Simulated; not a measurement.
# Fe5Gd, PBE +U: a self-consistent calculation at fixed positions

Program: an electronic-structure code (development build), plane waves with its own PAW datasets. The cell matches entry 1524999 of the Crystallography Open Database, at 1.043 times its volume per atom.

## Input

Lengths are in Å, energies in eV and positions fractional. Keys for the starting density, mixing and convergence are left out.

```yaml
crystal:
  lattice:
    - [4.98940212, 0.0, 0.0]
    - [-2.49470106, 4.32094393, 0.0]
    - [0.0, 0.0, 4.16797616]
  atoms:
    - { symbol: Fe, position: [0.5, 0.0, 0.5], spin: 4.0 }
    - { symbol: Fe, position: [0.5, 0.5, 0.5], spin: 4.0 }
    - { symbol: Fe, position: [0.0, 0.5, 0.5], spin: 4.0 }
    - { symbol: Fe, position: [0.3333, 0.6667, 0.0], spin: 4.0 }
    - { symbol: Fe, position: [0.6666, 0.3333, 0.0], spin: 4.0 }
    - { symbol: Gd, position: [0.0, 0.0, 0.0], spin: 7.0 }
kpoints:
  mp_grid: { grid: [4, 4, 4], shift: [0.0, 0.0, 0.5] }
magnetization:
  spin_polarized: true
scf:
  occupations: { method: gaussian, width: 0.024 }
hamiltonian:
  pseudopotentials: { kind: paw }
  xc: pbe
  hubbard:
    projectors: all-electron-ortho-atomic
    sites:
      - { species: Fe, l: d, u_eff: 1.33 }
      - { species: Gd, l: f, u_eff: 6.41 }
basis:
  ecutwfc: 420
```

## Result

- Free energy: -31729.7035 eV per cell, -5288.2839 eV per atom (its zero depends on the PAW datasets)
- Energy extrapolated to zero smearing: -31729.7032 eV per cell
- Valence electrons: 98
- k-points at the start of the run: 14
- Spin: collinear
- Total spin moment of the cell: about 5.0 μB

Electrons near each atom are the smooth valence density's integral over a sphere (radii in Å: Fe 1.40, Gd 1.40). The spheres may overlap, only waves up to 11 Å⁻¹ are summed, and the values aren't ionic charges. The spin moments are the program's own, from other spheres that don't overlap.

| Atom | Electrons | Spin moment, μB |
|---|---|---|
| Fe 1 | 15.82 | 2.67 |
| Fe 2 | 15.82 | 2.67 |
| Fe 3 | 15.82 | 2.67 |
| Fe 4 | 15.78 | 2.61 |
| Fe 5 | 15.78 | 2.61 |
| Gd 6 | 15.81 | -7.31 |

Long-wave Fourier components of the smooth valence density, as its integral over the cell times exp(-iG·r), in electrons:

| h k l | d, Å | Re | Im |
|---|---|---|---|
| 1 0 0 | 4.321 | -13.5 | 0.00 |
| 1 -1 0 | 4.321 | -13.5 | 0.00 |
| 0 1 0 | 4.321 | -13.5 | 0.00 |
| 0 0 1 | 4.168 | -0.11 | 0.00 |
| 1 0 1 | 3.000 | 10.4 | 0.00 |
| 1 0 -1 | 3.000 | 10.4 | 0.00 |
| 1 -1 1 | 3.000 | 10.4 | 0.00 |
| 1 -1 -1 | 3.000 | 10.4 | 0.00 |
| 0 1 1 | 3.000 | 10.4 | 0.00 |
| 0 1 -1 | 3.000 | 10.4 | 0.00 |
| 2 -1 0 | 2.495 | 18.8 | 0.01 |
| 1 1 0 | 2.495 | 18.8 | 0.01 |
| 1 -2 0 | 2.495 | 18.8 | 0.01 |
| 2 0 0 | 2.160 | 25.2 | -0.01 |

This state isn't known to be the ground state.
